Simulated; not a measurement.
# Ir4Cm2, PBE: a self-consistent calculation at fixed positions

Program: an electronic-structure code (development build), plane waves with its own PAW datasets. The cell is strained, with displaced atoms. It was generated, and needn't be a real material.

## Input

Lengths are in Å, energies in eV and positions fractional. Keys for the starting density, mixing and convergence are left out.

```yaml
crystal:
  lattice:
    - [-0.011284, 3.756449, 3.796941]
    - [3.665275, 0.067876, 3.717781]
    - [3.77654, 3.788554, -0.043389]
  atoms:
    - { symbol: Ir, position: [0.608124, 0.645513, 0.629515], spin: 1.0 }
    - { symbol: Ir, position: [0.142674, 0.60712, 0.625296], spin: -1.0 }
    - { symbol: Ir, position: [0.607456, 0.627655, 0.127998], spin: 1.0 }
    - { symbol: Ir, position: [0.635425, 0.135405, 0.60806], spin: -1.0 }
    - { symbol: Cm, position: [0.975423, 0.998083, 0.014289], spin: 7.0 }
    - { symbol: Cm, position: [0.253808, 0.263074, 0.251403], spin: -7.0 }
kpoints:
  mp_grid: { grid: [4, 4, 4], shift: [0.5, 0.5, 0.0] }
magnetization:
  spin_polarized: true
scf:
  occupations: { method: fermi_dirac }
hamiltonian:
  pseudopotentials: { kind: paw }
  xc: pbe
basis:
  ecutwfc: 420
```

## Result

- Free energy: -80133.5060 eV per cell, -13355.5843 eV per atom (its zero depends on the PAW datasets)
- Energy extrapolated to zero smearing: -80133.4386 eV per cell
- Valence electrons: 104
- k-points at the start of the run: 32
- Spin: collinear
- Total spin moment of the cell: about 0.0 μB

Electrons near each atom are the smooth valence density's integral over a sphere (radii in Å: Ir 1.40, Cm 1.40). The spheres may overlap, only waves up to 11 Å⁻¹ are summed, and the values aren't ionic charges. The spin moments are the program's own, from other spheres that don't overlap.

| Atom | Electrons | Spin moment, μB |
|---|---|---|
| Ir 1 | 16.25 | 0.00 |
| Ir 2 | 16.24 | 0.00 |
| Ir 3 | 16.23 | -0.01 |
| Ir 4 | 16.29 | 0.00 |
| Cm 5 | 15.56 | 6.55 |
| Cm 6 | 15.57 | -6.52 |

Long-wave Fourier components of the smooth valence density, as its integral over the cell times exp(-iG·r), in electrons:

| h k l | d, Å | Re | Im |
|---|---|---|---|
| 0 0 1 | 4.399 | -6.53 | 3.42 |
| 1 0 0 | 4.348 | -8.31 | 5.03 |
| 1 1 1 | 4.332 | -3.12 | -5.52 |
| 0 1 0 | 4.228 | -6.69 | 5.25 |
| 1 1 0 | 3.777 | 2.31 | 3.15 |
| 1 0 1 | 3.737 | 1.65 | 1.06 |
| 0 1 1 | 3.724 | -0.61 | 0.36 |
| 1 0 -1 | 2.697 | 16.5 | 1.42 |
| 1 1 2 | 2.674 | 16.6 | -0.24 |
| 2 1 1 | 2.670 | 16.2 | 2.10 |
| 0 1 -1 | 2.643 | 16.4 | 1.83 |
| 1 2 1 | 2.610 | 16.0 | 2.90 |
| 1 -1 0 | 2.603 | 15.9 | 6.58 |
| 2 1 0 | 2.294 | 15.6 | 20.9 |

This state isn't known to be the ground state. An open f shell has many self-consistent states, and a run often ends in a higher one.
